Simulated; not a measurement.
# Rb2Br6Cd2, a composed functional: a self-consistent calculation at fixed positions

Program: an electronic-structure code (development build), plane waves with its own PAW datasets. The cell is a known structure type with other elements put in, then strained and with its atoms displaced. It was generated, and needn't be a real material.

## Input

Lengths are in Å, energies in eV and positions fractional. Keys for the starting density, mixing and convergence are left out.

```yaml
crystal:
  lattice:
    - [7.661715, 0.036058, -0.064564]
    - [-3.79963, 6.748945, -0.008026]
    - [-0.055242, -0.039823, 6.782981]
  atoms:
    - { symbol: Rb, position: [0.669462, 0.344349, 0.233335] }
    - { symbol: Rb, position: [0.338468, 0.669315, 0.76387] }
    - { symbol: Br, position: [0.17133, 0.839922, 0.253718] }
    - { symbol: Br, position: [0.31664, 0.15909, 0.741297] }
    - { symbol: Br, position: [0.163622, 0.31784, 0.24931] }
    - { symbol: Br, position: [0.856165, 0.170347, 0.761557] }
    - { symbol: Br, position: [0.653075, 0.834587, 0.260746] }
    - { symbol: Br, position: [0.835883, 0.67423, 0.752426] }
    - { symbol: Cd, position: [0.009689, 0.014639, 0.999945] }
    - { symbol: Cd, position: [0.986787, 0.991739, 0.507649] }
kpoints:
  mp_grid: { grid: [3, 3, 3], shift: [0.0, 0.5, 0.5] }
magnetization:
  spin_polarized: false
scf:
  occupations: { method: fermi_dirac }
  lower_state_search: "off"
hamiltonian:
  pseudopotentials: { kind: paw }
  xc: { exchange: { rpw86: 0.89, rpbe: 0.11 }, correlation: lda }
basis:
  ecutwfc: 420
```

## Result

- Free energy: -40528.5670 eV per cell, -4052.8567 eV per atom (its zero depends on the PAW datasets)
- Energy extrapolated to zero smearing: -40528.5670 eV per cell
- Valence electrons: 100
- k-points at the start of the run: 14
- Spin: not polarised

Electrons near each atom are the smooth valence density's integral over a sphere (radii in Å: Rb 1.40, Br 1.40, Cd 1.40). The spheres may overlap, only waves up to 11 Å⁻¹ are summed, and the values aren't ionic charges.

| Atom | Electrons |
|---|---|
| Rb 1 | 7.41 |
| Rb 2 | 7.41 |
| Br 3 | 6.09 |
| Br 4 | 6.13 |
| Br 5 | 6.12 |
| Br 6 | 6.15 |
| Br 7 | 6.09 |
| Br 8 | 6.11 |
| Cd 9 | 18.66 |
| Cd 10 | 18.64 |

Long-wave Fourier components of the smooth valence density, as its integral over the cell times exp(-iG·r), in electrons:

| h k l | d, Å | Re | Im |
|---|---|---|---|
| 0 0 1 | 6.782 | 1.11 | 0.84 |
| 0 1 0 | 6.766 | 35.6 | -0.55 |
| 1 0 0 | 6.693 | 35.5 | -0.54 |
| 1 -1 0 | 6.641 | 36.2 | 1.55 |
| 0 1 -1 | 4.818 | 1.54 | -3.81 |
| 1 0 -1 | 4.813 | -2.38 | -3.94 |
| 1 -1 -1 | 4.765 | 1.91 | -1.36 |
| 0 1 1 | 4.762 | -3.37 | -1.99 |
| 1 -1 1 | 4.725 | -3.65 | 1.76 |
| 1 0 1 | 4.716 | 2.35 | 0.17 |
| 1 1 0 | 3.903 | 32.9 | -3.19 |
| 1 -2 0 | 3.872 | 33.0 | 3.28 |
| 2 -1 0 | 3.830 | 33.1 | 0.79 |
| 1 1 -1 | 3.410 | 1.75 | -4.89 |

This state isn't known to be the ground state.
